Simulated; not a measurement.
# Sb4Sc4, PBE: a self-consistent calculation at fixed positions

Program: an electronic-structure code (development build), plane waves with its own PAW datasets. The cell is a known structure type with other elements put in, then strained and with its atoms displaced. It was generated, and needn't be a real material.

## Input

Lengths are in Å, energies in eV and positions fractional. Keys for the starting density, mixing and convergence are left out.

```yaml
crystal:
  lattice:
    - [1.96445, 3.450369, 0.188014]
    - [-2.039197, 3.493524, 0.106826]
    - [0.273593, 0.573639, 14.169817]
  atoms:
    - { symbol: Sb, position: [0.983643, 0.026341, 0.998983] }
    - { symbol: Sb, position: [0.002163, 0.019205, 0.49848] }
    - { symbol: Sb, position: [0.340994, 0.318235, 0.754773] }
    - { symbol: Sb, position: [0.668607, 0.651103, 0.248424] }
    - { symbol: Sc, position: [0.328552, 0.339026, 0.124806] }
    - { symbol: Sc, position: [0.648644, 0.68834, 0.622294] }
    - { symbol: Sc, position: [0.34019, 0.331171, 0.372522] }
    - { symbol: Sc, position: [0.655489, 0.641171, 0.880894] }
kpoints:
  mp_grid: { grid: [5, 5, 2], shift: [0.0, 0.5, 0.5] }
magnetization:
  spin_polarized: false
scf:
  occupations: { method: gaussian, width: 0.0556 }
  lower_state_search: "off"
hamiltonian:
  pseudopotentials: { kind: paw }
  xc: pbe
basis:
  ecutwfc: 420
```

## Result

- Free energy: -34488.0763 eV per cell, -4311.0095 eV per atom (its zero depends on the PAW datasets)
- Energy extrapolated to zero smearing: -34488.0751 eV per cell
- Valence electrons: 104
- k-points at the start of the run: 25
- Spin: not polarised

Electrons near each atom are the smooth valence density's integral over a sphere (radii in Å: Sb 1.40, Sc 1.40). The spheres may overlap, only waves up to 11 Å⁻¹ are summed, and the values aren't ionic charges.

| Atom | Electrons |
|---|---|
| Sb 1 | 13.38 |
| Sb 2 | 13.34 |
| Sb 3 | 13.29 |
| Sb 4 | 13.35 |
| Sc 5 | 9.56 |
| Sc 6 | 9.50 |
| Sc 7 | 9.56 |
| Sc 8 | 9.59 |

Long-wave Fourier components of the smooth valence density, as the integral over the cell of the density times exp(-iG·r), in electrons:

| h k l | d, Å | Re | Im |
|---|---|---|---|
| 0 0 1 | 14.124 | 0.86 | -0.57 |
| 0 0 2 | 7.062 | 0.76 | 0.95 |
| 0 0 3 | 4.708 | -0.76 | 1.11 |
| 0 0 4 | 3.531 | 12.1 | -0.08 |
| 0 1 0 | 3.501 | -4.57 | -4.00 |
| 1 1 0 | 3.462 | -2.29 | -3.06 |
| 1 1 1 | 3.430 | 1.00 | 0.02 |
| 1 0 0 | 3.429 | -5.61 | 0.56 |
| 0 1 1 | 3.403 | -1.58 | 0.61 |
| 0 1 -1 | 3.393 | -2.10 | -3.11 |
| 1 0 1 | 3.392 | 0.64 | -0.10 |
| 1 1 -1 | 3.300 | 0.73 | 0.49 |
| 1 0 -1 | 3.275 | -0.36 | 1.95 |
| 1 1 2 | 3.217 | 27.8 | -0.32 |

This state isn't known to be the ground state.
